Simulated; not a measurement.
# Se4Mo2, a composed functional: a self-consistent calculation at fixed positions

Program: an electronic-structure code (development build), plane waves with its own PAW datasets. The cell is a crystal's, with a point defect. It was generated, and needn't be a real material.

## Input

Lengths are in Å, energies in eV and positions fractional. Keys for the starting density, mixing and convergence are left out.

```yaml
crystal:
  lattice:
    - [0.046355, 3.428309, 0.066191]
    - [3.699691, -1.557623, 5.421834]
    - [3.025803, -0.06394, -5.564602]
  atoms:
    - { symbol: Se, position: [0.353521, 0.726156, 0.025333] }
    - { symbol: Se, position: [0.640381, 0.2849, 0.973395] }
    - { symbol: Se, position: [0.110241, 0.207393, 0.436937] }
    - { symbol: Se, position: [0.887658, 0.794302, 0.559455] }
    - { symbol: Mo, position: [0.257249, 0.517809, 0.305551] }
    - { symbol: Mo, position: [0.739294, 0.482096, 0.687301] }
kpoints:
  mp_grid: { grid: [4, 2, 2], shift: [0, 0, 0] }
magnetization:
  spin_polarized: false
scf:
  occupations: { method: fermi_dirac }
hamiltonian:
  pseudopotentials: { kind: paw }
  xc:
    exchange: pbe
    correlation: pbe
    exx: [{ coeff: 0.226, omega: 1.194 }, { coeff: 0.089 }]
basis:
  ecutwfc: 420
```

## Result

The hybrid ran on the mesh above. Its free energy and density were then corrected to a 5×3×3 mesh, by adding the change that a PBE run showed between the two meshes.

- Free energy: -31798.5653 eV per cell, -5299.7609 eV per atom (its zero depends on the PAW datasets)
- Valence electrons: 92
- k-points at the start of the run: 12
- Spin: not polarised

Electrons near each atom are the smooth valence density's integral over a sphere (radii in Å: Se 1.40, Mo 1.40). The spheres may overlap, only waves up to 11 Å⁻¹ are summed, and the values aren't ionic charges.

| Atom | Electrons |
|---|---|
| Se 1 | 14.98 |
| Se 2 | 15.02 |
| Se 3 | 15.18 |
| Se 4 | 15.17 |
| Mo 5 | 12.71 |
| Mo 6 | 12.70 |

Long-wave Fourier components of the smooth valence density, as its integral over the cell times exp(-iG·r), in electrons:

| h k l | d, Å | Re | Im |
|---|---|---|---|
| 0 1 0 | 5.872 | -20.8 | 0.13 |
| 0 0 1 | 5.636 | -6.65 | -0.37 |
| 0 1 -1 | 5.512 | -0.51 | 0.18 |
| 0 1 1 | 3.370 | -6.68 | 0.11 |
| 1 0 0 | 3.327 | 2.35 | -0.17 |
| 0 2 -1 | 3.291 | 0.51 | 1.00 |
| 1 -1 0 | 3.252 | 2.93 | -0.59 |
| 0 1 -2 | 3.165 | -8.64 | 0.18 |
| 1 0 -1 | 3.040 | -6.04 | -0.29 |
| 1 -1 1 | 2.986 | -8.83 | -0.46 |
| 0 2 0 | 2.936 | -23.7 | 1.58 |
| 0 0 2 | 2.818 | 24.3 | 0.03 |
| 0 2 -2 | 2.756 | -47.5 | 2.41 |
| 1 1 -1 | 2.728 | 20.6 | -0.37 |

This state isn't known to be the ground state.
